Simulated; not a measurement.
# CsTa3O10Ca2, a composed functional: a self-consistent calculation at fixed positions

Program: an electronic-structure code (development build), plane waves with its own PAW datasets. The cell is strained, with displaced atoms. It was generated, and needn't be a real material.

## Input

Lengths are in Å, energies in eV and positions fractional. Keys for the starting density, mixing and convergence are left out.

```yaml
crystal:
  lattice:
    - [3.80155378, -0.03969903, -0.01424891]
    - [-0.03969903, 3.81073822, -0.01817916]
    - [-0.05622238, -0.07173007, 15.03917904]
  atoms:
    - { symbol: Cs, position: [0.49240841, 0.53458751, 0.49717378] }
    - { symbol: Ta, position: [0.97823135, 0.94550618, 0.99960311] }
    - { symbol: Ta, position: [0.02502305, 0.9507977, 0.28071641] }
    - { symbol: Ta, position: [0.00092536, 0.96796745, 0.71762319] }
    - { symbol: O, position: [0.036192, 0.49368877, 0.25604215] }
    - { symbol: O, position: [0.51653438, 0.01279554, 0.25063112] }
    - { symbol: O, position: [0.98898931, 0.49615841, 0.75090704] }
    - { symbol: O, position: [0.50683598, 0.99536051, 0.74369765] }
    - { symbol: O, position: [0.02420358, 0.98843733, 0.12917924] }
    - { symbol: O, position: [0.00775507, 0.00369037, 0.87915902] }
    - { symbol: O, position: [0.01701487, 0.02198767, 0.39392901] }
    - { symbol: O, position: [0.98641716, 0.00610899, 0.60856782] }
    - { symbol: Ca, position: [0.51337559, 0.47738198, 0.15323452] }
    - { symbol: Ca, position: [0.5127053, 0.48770884, 0.8521004] }
    - { symbol: O, position: [0.0130308, 0.51093661, 0.99739081] }
    - { symbol: O, position: [0.48244224, 0.00013562, 0.00164632] }
kpoints:
  mp_grid: { grid: [5, 5, 2], shift: [0.0, 0.0, 0.5] }
magnetization:
  spin_polarized: false
scf:
  occupations: { method: fermi_dirac }
  lower_state_search: "off"
hamiltonian:
  pseudopotentials: { kind: paw }
  xc: { exchange: r2scan, correlation: pbe }
basis:
  ecutwfc: 500
```

## Result

- Free energy: -44863.9732 eV per cell, -2803.9983 eV per atom (its zero depends on the PAW datasets)
- Energy extrapolated to zero smearing: -44863.9732 eV per cell
- Valence electrons: 128
- k-points at the start of the run: 25
- Spin: not polarised

Electrons near each atom are the smooth valence density's integral over a sphere (radii in Å: Cs 1.40, Ta 1.40, O 0.95, Ca 1.40). The spheres may overlap, only waves up to 11 Å⁻¹ are summed, and the values aren't ionic charges.

| Atom | Electrons |
|---|---|
| Cs 1 | 6.71 |
| Ta 2 | 13.18 |
| Ta 3 | 12.69 |
| Ta 4 | 12.80 |
| O 5 | 5.97 |
| O 6 | 5.91 |
| O 7 | 5.92 |
| O 8 | 5.92 |
| O 9 | 5.82 |
| O 10 | 5.88 |
| O 11 | 5.87 |
| O 12 | 5.97 |
| Ca 13 | 8.45 |
| Ca 14 | 8.40 |
| O 15 | 6.07 |
| O 16 | 5.94 |

Long-wave Fourier components of the smooth valence density, as its integral over the cell times exp(-iG·r), in electrons:

| h k l | d, Å | Re | Im |
|---|---|---|---|
| 0 0 1 | 15.038 | 20.9 | -0.46 |
| 0 0 2 | 7.519 | -16.7 | 0.42 |
| 0 0 3 | 5.013 | 9.21 | 1.22 |
| 0 1 0 | 3.810 | 26.4 | 5.39 |
| 1 0 0 | 3.801 | 26.9 | -1.50 |
| 0 0 4 | 3.760 | 24.0 | 2.69 |
| 0 1 -1 | 3.702 | 0.44 | 1.28 |
| 1 0 -1 | 3.692 | 4.02 | 0.13 |
| 0 1 1 | 3.685 | 0.13 | 1.52 |
| 1 0 1 | 3.678 | -2.68 | 1.03 |
| 0 1 -2 | 3.412 | -4.01 | 2.56 |
| 1 0 -2 | 3.403 | -4.63 | 0.03 |
| 0 1 2 | 3.385 | -3.31 | -0.61 |
| 1 0 2 | 3.382 | -2.71 | 1.37 |

This state isn't known to be the ground state.
